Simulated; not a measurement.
# I8, a composed functional: a self-consistent calculation at fixed positions

Program: an electronic-structure code (development build), plane waves with its own PAW datasets. The cell is a known structure type with other elements put in, then strained and with its atoms displaced. It was generated, and needn't be a real material.

## Input

Lengths are in Å, energies in eV and positions fractional. Keys for the starting density, mixing and convergence are left out.

```yaml
crystal:
  lattice:
    - [6.265667, -0.079816, 0.000342]
    - [-2.92517, 7.575471, 4.579351]
    - [1.007283, -3.85546, 4.573352]
  atoms:
    - { symbol: I, position: [0.017503, 0.17586, 0.865138] }
    - { symbol: I, position: [0.982162, 0.824791, 0.21021] }
    - { symbol: I, position: [0.300256, 0.174872, 0.177606] }
    - { symbol: I, position: [0.765915, 0.883694, 0.83292] }
    - { symbol: I, position: [0.275187, 0.44243, 0.724846] }
    - { symbol: I, position: [0.710843, 0.543139, 0.240641] }
    - { symbol: I, position: [0.223657, 0.818056, 0.469407] }
    - { symbol: I, position: [0.737293, 0.176889, 0.510936] }
kpoints:
  mp_grid: { grid: [3, 2, 3], shift: [0.5, 0.0, 0.0] }
magnetization:
  spin_polarized: false
scf:
  occupations: { method: fermi_dirac }
  lower_state_search: "off"
hamiltonian:
  pseudopotentials: { kind: paw }
  xc:
    exchange: { pbe: { weight: 1.0, kappa: 0.631, mu: 0.2097 } }
    correlation: { pbe: { weight: 1.0, beta: 0.0568 } }
basis:
  ecutwfc: 420
```

## Result

- Free energy: -60028.9716 eV per cell, -7503.6215 eV per atom (its zero depends on the PAW datasets)
- Energy extrapolated to zero smearing: -60028.9562 eV per cell
- Valence electrons: 136
- k-points at the start of the run: 10
- Spin: not polarised

Electrons near each atom are the smooth valence density's integral over a sphere (radii in Å: I 1.40). The spheres may overlap, only waves up to 11 Å⁻¹ are summed, and the values aren't ionic charges.

| Atom | Electrons |
|---|---|
| I 1 | 15.07 |
| I 2 | 15.21 |
| I 3 | 15.04 |
| I 4 | 15.15 |
| I 5 | 15.09 |
| I 6 | 15.06 |
| I 7 | 15.25 |
| I 8 | 15.04 |

Long-wave Fourier components of the smooth valence density, as its integral over the cell times exp(-iG·r), in electrons:

| h k l | d, Å | Re | Im |
|---|---|---|---|
| 0 1 0 | 8.717 | 16.6 | -4.80 |
| 0 0 1 | 5.904 | -3.56 | -5.41 |
| 1 0 0 | 5.886 | 20.9 | 0.64 |
| 1 -1 0 | 5.742 | 25.3 | -3.07 |
| 0 1 -1 | 5.275 | -11.0 | -6.52 |
| 1 -1 1 | 4.648 | -21.7 | 4.51 |
| 0 1 1 | 4.575 | 16.0 | -2.92 |
| 1 0 1 | 4.440 | 11.5 | 5.36 |
| 0 2 0 | 4.359 | -16.7 | 3.80 |
| 1 1 0 | 4.315 | 9.08 | 11.5 |
| 1 -2 0 | 4.148 | -26.7 | 2.85 |
| 1 0 -1 | 3.941 | 6.92 | 0.19 |
| 1 -2 1 | 3.830 | 29.0 | 11.6 |
| 0 2 -1 | 3.793 | 19.7 | -11.8 |

This state isn't known to be the ground state.
